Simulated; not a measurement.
# TlAgSi3, r2SCAN: a self-consistent calculation at fixed positions

Program: an electronic-structure code (development build), plane waves with its own PAW datasets. The cell is a known structure type with other elements put in, at an estimated volume. It was generated, and needn't be a real material.

## Input

Lengths are in Å, energies in eV and positions fractional. Keys for the starting density, mixing and convergence are left out.

```yaml
crystal:
  lattice:
    - [4.457666, 0.0, 0.0]
    - [0.0, 4.457666, 0.0]
    - [0.0, 0.0, 4.457666]
  atoms:
    - { symbol: Tl, position: [0.5, 0.5, 0.5] }
    - { symbol: Ag, position: [0.0, 0.0, 0.0] }
    - { symbol: Si, position: [0.5, 0.5, 0.0] }
    - { symbol: Si, position: [0.0, 0.5, 0.5] }
    - { symbol: Si, position: [0.5, 0.0, 0.5] }
kpoints:
  mp_grid: { grid: [4, 4, 4], shift: [0.5, 0.5, 0.5] }
magnetization:
  spin_polarized: false
scf:
  occupations: { method: cold, width: 0.0149 }
  lower_state_search: "off"
hamiltonian:
  pseudopotentials: { kind: paw }
  xc: r2scan
basis:
  ecutwfc: 500
```

## Result

- Free energy: -20966.6712 eV per cell, -4193.3342 eV per atom (its zero depends on the PAW datasets)
- Energy extrapolated to zero smearing: -20966.6712 eV per cell
- Valence electrons: 44
- k-points at the start of the run: 4
- Spin: not polarised

Electrons near each atom are the smooth valence density's integral over a sphere (radii in Å: Tl 1.40, Ag 1.40, Si 1.40). The spheres may overlap, only waves up to 11 Å⁻¹ are summed, and the values aren't ionic charges.

| Atom | Electrons |
|---|---|
| Tl 1 | 12.72 |
| Ag 2 | 17.96 |
| Si 3 | 3.66 |
| Si 4 | 3.66 |
| Si 5 | 3.66 |

Long-wave Fourier components of the smooth valence density, as its integral over the cell times exp(-iG·r), in electrons:

| h k l | d, Å | Re | Im |
|---|---|---|---|
| 0 0 1 | 4.458 | 3.99 | 0.00 |
| 0 1 0 | 4.458 | 3.99 | 0.00 |
| 1 0 0 | 4.458 | 3.99 | 0.00 |
| 0 1 1 | 3.152 | 19.1 | 0.00 |
| 0 1 -1 | 3.152 | 19.1 | 0.00 |
| 1 0 1 | 3.152 | 19.1 | 0.00 |
| 1 0 -1 | 3.152 | 19.1 | 0.00 |
| 1 1 0 | 3.152 | 19.1 | 0.00 |
| 1 -1 0 | 3.152 | 19.1 | 0.00 |
| 1 1 1 | 2.574 | 7.10 | 0.00 |
| 1 1 -1 | 2.574 | 7.10 | 0.00 |
| 1 -1 1 | 2.574 | 7.10 | 0.00 |
| 1 -1 -1 | 2.574 | 7.10 | 0.00 |
| 0 0 2 | 2.229 | 14.9 | 0.00 |

This state isn't known to be the ground state.
